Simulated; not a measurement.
# Ge4Ba, RPBE: a self-consistent calculation at fixed positions

Program: an electronic-structure code (development build), plane waves with its own PAW datasets. The cell is disordered. It was generated, and needn't be a real material.

## Input

Lengths are in Å, energies in eV and positions fractional. Keys for the starting density, mixing and convergence are left out.

```yaml
crystal:
  lattice:
    - [5.152539, 0.407256, 0.266058]
    - [-0.377904, 4.471036, 0.506572]
    - [1.452432, -1.11198, 5.437394]
  atoms:
    - { symbol: Ge, position: [0.653108, 0.774851, 0.447688] }
    - { symbol: Ge, position: [0.145918, 0.7854, 0.482498] }
    - { symbol: Ge, position: [0.317241, 0.313327, 0.636578] }
    - { symbol: Ge, position: [0.893033, 0.282354, 0.47824] }
    - { symbol: Ba, position: [0.602224, 0.214392, 0.0499] }
kpoints:
  mp_grid: { grid: [4, 4, 4], shift: [0.0, 0.0, 0.0] }
magnetization:
  spin_polarized: false
scf:
  occupations: { method: gaussian, width: 0.1328 }
  lower_state_search: "off"
hamiltonian:
  pseudopotentials: { kind: paw }
  xc: rpbe
basis:
  ecutwfc: 420
```

## Result

- Free energy: -23161.0499 eV per cell, -4632.2100 eV per atom (its zero depends on the PAW datasets)
- Energy extrapolated to zero smearing: -23161.0378 eV per cell
- Valence electrons: 66
- k-points at the start of the run: 36
- Spin: not polarised

Electrons near each atom are the smooth valence density's integral over a sphere (radii in Å: Ge 1.40, Ba 1.40). The spheres may overlap, only waves up to 11 Å⁻¹ are summed, and the values aren't ionic charges.

| Atom | Electrons |
|---|---|
| Ge 1 | 13.01 |
| Ge 2 | 13.02 |
| Ge 3 | 12.90 |
| Ge 4 | 13.10 |
| Ba 5 | 7.46 |

Long-wave Fourier components of the smooth valence density, as its integral over the cell times exp(-iG·r), in electrons:

| h k l | d, Å | Re | Im |
|---|---|---|---|
| 0 0 1 | 5.464 | -37.4 | 0.16 |
| 1 0 0 | 4.957 | -0.24 | 0.69 |
| 0 1 0 | 4.487 | -1.19 | -5.09 |
| 1 0 1 | 4.345 | 1.20 | 1.05 |
| 0 1 -1 | 3.675 | -7.34 | -3.91 |
| 1 1 0 | 3.382 | -0.59 | 1.98 |
| 0 1 1 | 3.292 | 10.6 | -10.8 |
| 1 -1 0 | 3.275 | 0.12 | 2.94 |
| 1 0 -1 | 3.238 | -19.1 | 4.09 |
| 1 -1 1 | 3.220 | -0.48 | 0.39 |
| 1 1 1 | 3.031 | -5.72 | 2.83 |
| 1 0 2 | 2.750 | -4.75 | 11.8 |
| 1 1 -1 | 2.741 | 6.89 | 10.1 |
| 0 0 2 | 2.732 | 25.6 | -0.56 |

This state isn't known to be the ground state.
